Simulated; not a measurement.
# HgI2, r2SCAN: a self-consistent calculation at fixed positions

Program: an electronic-structure code (development build), plane waves with its own PAW datasets. The cell is a known structure type with other elements put in, then strained and with its atoms displaced. It was generated, and needn't be a real material.

## Input

Lengths are in Å, energies in eV and positions fractional. Keys for the starting density, mixing and convergence are left out.

```yaml
crystal:
  lattice:
    - [4.285226, 0.019825, 0.079317]
    - [-2.125445, 3.797293, -0.016864]
    - [0.122055, 0.040504, 6.684394]
  atoms:
    - { symbol: Hg, position: [0.997022, 0.92782, 0.020693] }
    - { symbol: I, position: [0.271227, 0.671819, 0.263889] }
    - { symbol: I, position: [0.674976, 0.426411, 0.782105] }
kpoints:
  mp_grid: { grid: [5, 5, 3], shift: [0.0, 0.5, 0.0] }
magnetization:
  spin_polarized: false
scf:
  occupations: { method: fermi_dirac }
  lower_state_search: "off"
hamiltonian:
  pseudopotentials: { kind: paw }
  xc: r2scan
basis:
  ecutwfc: 500
```

## Result

- Free energy: -28884.0932 eV per cell, -9628.0311 eV per atom (its zero depends on the PAW datasets)
- Energy extrapolated to zero smearing: -28884.0932 eV per cell
- Valence electrons: 54
- k-points at the start of the run: 38
- Spin: not polarised

Electrons near each atom are the smooth valence density's integral over a sphere (radii in Å: Hg 1.40, I 1.40). The spheres may overlap, only waves up to 11 Å⁻¹ are summed, and the values aren't ionic charges.

| Atom | Electrons |
|---|---|
| Hg 1 | 18.64 |
| I 2 | 15.14 |
| I 3 | 15.16 |

Long-wave Fourier components of the smooth valence density, as the integral over the cell of the density times exp(-iG·r), in electrons:

| h k l | d, Å | Re | Im |
|---|---|---|---|
| 0 0 1 | 6.681 | 19.4 | -2.57 |
| 0 1 0 | 3.807 | -3.33 | 11.7 |
| 1 0 0 | 3.747 | 7.52 | -0.91 |
| 1 -1 0 | 3.719 | 3.57 | -11.0 |
| 0 0 2 | 3.340 | -7.88 | 2.76 |
| 0 1 1 | 3.325 | 25.7 | -2.04 |
| 1 0 1 | 3.322 | -7.94 | -2.02 |
| 0 1 -1 | 3.291 | -4.72 | 10.0 |
| 1 -1 1 | 3.286 | 29.0 | -0.98 |
| 1 0 -1 | 3.216 | 32.0 | 8.11 |
| 1 -1 -1 | 3.214 | -3.37 | -15.4 |
| 1 0 2 | 2.542 | 13.5 | -2.93 |
| 0 1 2 | 2.526 | 21.7 | -5.49 |
| 1 -1 2 | 2.518 | 17.4 | -5.13 |

This state isn't known to be the ground state.
